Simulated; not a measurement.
# VNaRb2Cl6, r2SCAN: a self-consistent calculation at fixed positions

Program: an electronic-structure code (development build), plane waves with its own PAW datasets. The cell is a known structure type with other elements put in, at an estimated volume. It was generated, and needn't be a real material.

## Input

Lengths are in Å, energies in eV and positions fractional. Keys for the starting density, mixing and convergence are left out.

```yaml
crystal:
  lattice:
    - [0.0, 5.14628756, 5.14628756]
    - [5.14628756, 0.0, 5.14628756]
    - [5.14628756, 5.14628756, 0.0]
  atoms:
    - { symbol: V, position: [0.0, 0.0, 0.0], spin: 2.0 }
    - { symbol: Na, position: [0.5, 0.5, 0.5] }
    - { symbol: Rb, position: [0.25, 0.25, 0.25] }
    - { symbol: Rb, position: [0.75, 0.75, 0.75] }
    - { symbol: Cl, position: [0.765239745, 0.234760255, 0.234760255] }
    - { symbol: Cl, position: [0.234760255, 0.765239745, 0.765239745] }
    - { symbol: Cl, position: [0.234760255, 0.765239745, 0.234760255] }
    - { symbol: Cl, position: [0.765239745, 0.234760255, 0.765239745] }
    - { symbol: Cl, position: [0.234760255, 0.234760255, 0.765239745] }
    - { symbol: Cl, position: [0.765239745, 0.765239745, 0.234760255] }
kpoints:
  mp_grid: { grid: [3, 3, 3], shift: [0.0, 0.0, 0.0] }
magnetization:
  spin_polarized: true
scf:
  occupations: { method: fermi_dirac }
hamiltonian:
  pseudopotentials: { kind: paw }
  xc: r2scan
basis:
  ecutwfc: 500
```

## Result

- Free energy: -17482.9921 eV per cell, -1748.2992 eV per atom (its zero depends on the PAW datasets)
- Energy extrapolated to zero smearing: -17482.9876 eV per cell
- Valence electrons: 82
- k-points at the start of the run: 14 (the crystal's symmetry wasn't imposed)
- Spin: collinear
- Total spin moment of the cell: about 2.0 μB

Electrons near each atom are the smooth valence density's integral over a sphere (radii in Å: V 1.40, Na 1.40, Rb 1.40, Cl 1.28). The spheres may overlap, only waves up to 11 Å⁻¹ are summed, and the values aren't ionic charges. The spin moments are the program's own, from other spheres that don't overlap.

| Atom | Electrons | Spin moment, μB |
|---|---|---|
| V 1 | 11.94 | 1.76 |
| Na 2 | 8.28 | 0.00 |
| Rb 3 | 7.43 | 0.00 |
| Rb 4 | 7.43 | 0.00 |
| Cl 5 | 6.26 | 0.00 |
| Cl 6 | 6.26 | 0.00 |
| Cl 7 | 6.26 | 0.00 |
| Cl 8 | 6.26 | 0.00 |
| Cl 9 | 6.26 | 0.00 |
| Cl 10 | 6.26 | 0.00 |

Long-wave Fourier components of the smooth valence density, as its integral over the cell times exp(-iG·r), in electrons:

| h k l | d, Å | Re | Im |
|---|---|---|---|
| 0 0 1 | 5.942 | 6.56 | 0.00 |
| 0 1 0 | 5.942 | 6.56 | 0.00 |
| 1 0 0 | 5.942 | 6.57 | 0.00 |
| 1 1 1 | 5.942 | 6.56 | 0.00 |
| 0 1 1 | 5.146 | 16.8 | 0.00 |
| 1 0 1 | 5.146 | 16.8 | 0.00 |
| 1 1 0 | 5.146 | 16.8 | 0.00 |
| 1 2 1 | 3.639 | 17.9 | 0.00 |
| 2 1 1 | 3.639 | 18.0 | 0.00 |
| 0 1 -1 | 3.639 | 17.9 | 0.00 |
| 1 0 -1 | 3.639 | 18.0 | 0.00 |
| 1 1 2 | 3.639 | 17.9 | 0.00 |
| 1 -1 0 | 3.639 | 18.0 | 0.00 |
| 0 1 2 | 3.103 | 0.96 | 0.00 |

This state isn't known to be the ground state.
